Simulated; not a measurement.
# K2As2Pb2, PBE: a self-consistent calculation at fixed positions

Program: an electronic-structure code (development build), plane waves with its own PAW datasets. The cell is a known structure type with other elements put in, then strained and with its atoms displaced. It was generated, and needn't be a real material.

## Input

Lengths are in Å, energies in eV and positions fractional. Keys for the starting density, mixing and convergence are left out.

```yaml
crystal:
  lattice:
    - [4.292922, 0.024743, 0.065206]
    - [-2.125032, 3.555659, -0.028439]
    - [0.204125, 0.015051, 13.394887]
  atoms:
    - { symbol: K, position: [0.347325, 0.633456, 0.958704] }
    - { symbol: K, position: [0.658462, 0.356366, 0.489703] }
    - { symbol: As, position: [0.341898, 0.720007, 0.671997] }
    - { symbol: As, position: [0.650123, 0.346334, 0.172609] }
    - { symbol: Pb, position: [0.060321, 0.022848, 0.273761] }
    - { symbol: Pb, position: [0.052296, 0.002106, 0.780334] }
kpoints:
  mp_grid: { grid: [5, 5, 2], shift: [0.0, 0.5, 0.5] }
magnetization:
  spin_polarized: false
scf:
  occupations: { method: fermi_dirac }
  lower_state_search: "off"
hamiltonian:
  pseudopotentials: { kind: paw }
  xc: pbe
basis:
  ecutwfc: 420
```

## Result

- Free energy: -36601.6400 eV per cell, -6100.2733 eV per atom (its zero depends on the PAW datasets)
- Energy extrapolated to zero smearing: -36601.6309 eV per cell
- Valence electrons: 76
- k-points at the start of the run: 25
- Spin: not polarised

Electrons near each atom are the smooth valence density's integral over a sphere (radii in Å: K 1.40, As 1.40, Pb 1.40). The spheres may overlap, only waves up to 11 Å⁻¹ are summed, and the values aren't ionic charges.

| Atom | Electrons |
|---|---|
| K 1 | 7.84 |
| K 2 | 7.83 |
| As 3 | 14.02 |
| As 4 | 14.01 |
| Pb 5 | 12.09 |
| Pb 6 | 12.11 |

Long-wave Fourier components of the smooth valence density, as its integral over the cell times exp(-iG·r), in electrons:

| h k l | d, Å | Re | Im |
|---|---|---|---|
| 0 0 1 | 13.390 | 0.23 | 1.51 |
| 0 0 2 | 6.695 | -23.9 | -9.98 |
| 0 0 3 | 4.463 | -2.83 | 4.06 |
| 1 0 0 | 3.697 | -2.52 | -6.37 |
| 1 -1 0 | 3.659 | 2.16 | -7.43 |
| 1 0 1 | 3.588 | 17.6 | -0.94 |
| 0 1 0 | 3.568 | 1.63 | 0.15 |
| 1 -1 1 | 3.552 | -14.4 | -2.22 |
| 1 0 -1 | 3.539 | -17.3 | -0.66 |
| 1 -1 -1 | 3.507 | 20.2 | 6.34 |
| 0 1 1 | 3.449 | -21.7 | 2.33 |
| 0 1 -1 | 3.446 | 18.2 | -3.64 |
| 0 0 4 | 3.348 | 12.7 | 15.5 |
| 1 0 2 | 3.274 | -10.0 | 19.4 |

This state isn't known to be the ground state.
